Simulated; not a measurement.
# Pb, PBE: a self-consistent calculation at fixed positions

Program: an electronic-structure code (development build), plane waves with its own PAW datasets. The cell matches entry 9008477 of the Crystallography Open Database, at 0.991 times its volume per atom.

## Input

Lengths are in Å, energies in eV and positions fractional. Keys for the starting density, mixing and convergence are left out.

```yaml
crystal:
  lattice:
    - [0.0, 2.467938, 2.467938]
    - [2.467938, 0.0, 2.467938]
    - [2.467938, 2.467938, 0.0]
  atoms:
    - { symbol: Pb, position: [0.0, 0.0, 0.0] }
kpoints:
  mp_grid: { grid: [6, 6, 6], shift: [0.0, 0.0, 0.0] }
magnetization:
  spin_polarized: false
scf:
  occupations: { method: fermi_dirac, width: 0.0133 }
  lower_state_search: "off"
hamiltonian:
  pseudopotentials: { kind: paw }
  xc: pbe
basis:
  ecutwfc: 420
```

## Result

- Free energy: -11906.2951 eV per cell, -11906.2951 eV per atom (its zero depends on the PAW datasets)
- Energy extrapolated to zero smearing: -11906.2945 eV per cell
- Valence electrons: 14
- k-points at the start of the run: 16
- Spin: not polarised

Electrons near each atom are the smooth valence density's integral over a sphere (radii in Å: Pb 1.40). The spheres may overlap, only waves up to 11 Å⁻¹ are summed, and the values aren't ionic charges.

| Atom | Electrons |
|---|---|
| Pb 1 | 11.98 |

Long-wave Fourier components of the smooth valence density, as its integral over the cell times exp(-iG·r), in electrons:

| h k l | d, Å | Re | Im |
|---|---|---|---|
| 0 0 1 | 2.850 | 7.06 | 0.00 |
| 0 1 0 | 2.850 | 7.06 | 0.00 |
| 1 0 0 | 2.850 | 7.06 | 0.00 |
| 1 1 1 | 2.850 | 7.06 | 0.00 |
| 0 1 1 | 2.468 | 5.89 | 0.00 |
| 1 0 1 | 2.468 | 5.89 | 0.00 |
| 1 1 0 | 2.468 | 5.89 | 0.00 |
| 0 1 -1 | 1.745 | 3.27 | 0.00 |
| 1 0 -1 | 1.745 | 3.27 | 0.00 |
| 1 1 2 | 1.745 | 3.27 | 0.00 |
| 1 2 1 | 1.745 | 3.27 | 0.00 |
| 1 -1 0 | 1.745 | 3.27 | 0.00 |
| 2 1 1 | 1.745 | 3.27 | 0.00 |
| 1 1 -1 | 1.488 | 2.20 | 0.00 |

This state isn't known to be the ground state.
